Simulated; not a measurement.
# NdBi2Rh4Cl, r2SCAN: a self-consistent calculation at fixed positions

Program: an electronic-structure code (development build), plane waves with its own PAW datasets. The cell is a known structure type with other elements put in, at an estimated volume. It was generated, and needn't be a real material.

## Input

Lengths are in Å, energies in eV and positions fractional. Keys for the starting density, mixing and convergence are left out.

```yaml
crystal:
  lattice:
    - [4.14674, 0.0, 0.0]
    - [0.0, 4.14674, 0.0]
    - [0.0, 0.0, 9.537323]
  atoms:
    - { symbol: Nd, position: [0.0, 0.0, 0.0] }
    - { symbol: Bi, position: [0.5, 0.5, 0.7155] }
    - { symbol: Bi, position: [0.5, 0.5, 0.2845] }
    - { symbol: Rh, position: [0.5, 0.0, 0.836] }
    - { symbol: Rh, position: [0.0, 0.5, 0.836] }
    - { symbol: Rh, position: [0.5, 0.0, 0.164] }
    - { symbol: Rh, position: [0.0, 0.5, 0.164] }
    - { symbol: Cl, position: [0.0, 0.0, 0.5] }
kpoints:
  mp_grid: { grid: [4, 4, 2], shift: [0.5, 0.5, 0.0] }
magnetization:
  spin_polarized: false
scf:
  occupations: { method: fermi_dirac }
  lower_state_search: standard
hamiltonian:
  pseudopotentials: { kind: paw }
  xc: r2scan
basis:
  ecutwfc: 500
```

## Result

- Free energy: -58905.9846 eV per cell, -7363.2481 eV per atom (its zero depends on the PAW datasets)
- Energy extrapolated to zero smearing: -58905.8290 eV per cell
- Valence electrons: 119
- k-points at the start of the run: 16 (the crystal's symmetry wasn't imposed)
- Spin: not polarised

Electrons near each atom are the smooth valence density's integral over a sphere (radii in Å: Nd 1.40, Bi 1.40, Rh 1.40, Cl 1.28). The spheres may overlap, only waves up to 11 Å⁻¹ are summed, and the values aren't ionic charges.

| Atom | Electrons |
|---|---|
| Nd 1 | 12.27 |
| Bi 2 | 13.46 |
| Bi 3 | 13.46 |
| Rh 4 | 16.83 |
| Rh 5 | 16.83 |
| Rh 6 | 16.83 |
| Rh 7 | 16.83 |
| Cl 8 | 6.15 |

Long-wave Fourier components of the smooth valence density, as its integral over the cell times exp(-iG·r), in electrons:

| h k l | d, Å | Re | Im |
|---|---|---|---|
| 0 0 1 | 9.537 | 33.5 | 0.00 |
| 0 0 2 | 4.769 | -31.3 | 0.00 |
| 0 1 0 | 4.147 | -6.52 | 0.00 |
| 1 0 0 | 4.147 | -6.52 | 0.00 |
| 0 1 1 | 3.803 | 7.94 | 0.00 |
| 0 1 -1 | 3.803 | 7.94 | 0.00 |
| 1 0 1 | 3.803 | 7.94 | 0.00 |
| 1 0 -1 | 3.803 | 7.94 | 0.00 |
| 0 0 3 | 3.179 | -31.8 | 0.00 |
| 0 1 2 | 3.129 | 25.6 | 0.00 |
| 0 1 -2 | 3.129 | 25.6 | 0.00 |
| 1 0 2 | 3.129 | 25.6 | 0.00 |
| 1 0 -2 | 3.129 | 25.6 | 0.00 |
| 1 1 0 | 2.932 | -17.1 | 0.00 |

This state isn't known to be the ground state.
